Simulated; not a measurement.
# Ru2Al2, r2SCAN: a self-consistent calculation at fixed positions

Program: an electronic-structure code (development build), plane waves with its own PAW datasets. The cell is strained, with displaced atoms. It was generated, and needn't be a real material.

## Input

Lengths are in Å, energies in eV and positions fractional. Keys for the starting density, mixing and convergence are left out.

```yaml
crystal:
  lattice:
    - [2.99895, -0.000271, -3.01156]
    - [0.002298, 2.974985, 0.00257]
    - [2.987735, 0.004868, 3.000345]
  atoms:
    - { symbol: Ru, position: [0.99921, 0.502342, 0.503539] }
    - { symbol: Ru, position: [0.487404, 0.516378, 0.006784] }
    - { symbol: Al, position: [0.998827, 0.992692, 0.003579] }
    - { symbol: Al, position: [0.490833, 0.009426, 0.506316] }
kpoints:
  mp_grid: { grid: [4, 6, 4], shift: [0.0, 0.5, 0.0] }
magnetization:
  spin_polarized: false
scf:
  occupations: { method: fermi_dirac }
  lower_state_search: "off"
hamiltonian:
  pseudopotentials: { kind: paw }
  xc: r2scan
basis:
  ecutwfc: 500
```

## Result

- Free energy: -12865.1016 eV per cell, -3216.2754 eV per atom (its zero depends on the PAW datasets)
- Energy extrapolated to zero smearing: -12865.0536 eV per cell
- Valence electrons: 38
- k-points at the start of the run: 48
- Spin: not polarised

Electrons near each atom are the smooth valence density's integral over a sphere (radii in Å: Ru 1.40, Al 1.40). The spheres may overlap, only waves up to 11 Å⁻¹ are summed, and the values aren't ionic charges.

| Atom | Electrons |
|---|---|
| Ru 1 | 15.41 |
| Ru 2 | 15.41 |
| Al 3 | 2.66 |
| Al 4 | 2.66 |

Long-wave Fourier components of the smooth valence density, as its integral over the cell times exp(-iG·r), in electrons:

| h k l | d, Å | Re | Im |
|---|---|---|---|
| 1 0 0 | 4.250 | 0.04 | -1.00 |
| 0 0 1 | 4.234 | -0.01 | -0.23 |
| 1 0 -1 | 3.006 | -18.3 | -1.38 |
| 1 0 1 | 2.993 | -18.3 | -0.19 |
| 0 1 0 | 2.975 | -18.2 | 1.14 |
| 1 -1 0 | 2.437 | -0.13 | 1.23 |
| 1 1 0 | 2.437 | 0.00 | -0.10 |
| 0 1 1 | 2.437 | 0.08 | 0.86 |
| 0 1 -1 | 2.432 | 0.01 | 0.54 |
| 2 0 0 | 2.125 | 12.4 | 1.05 |
| 0 0 2 | 2.117 | 12.4 | -0.80 |
| 1 -1 -1 | 2.116 | 12.2 | 1.65 |
| 1 1 -1 | 2.113 | 12.4 | 0.19 |
| 1 1 1 | 2.112 | 12.3 | -0.61 |

This state isn't known to be the ground state.
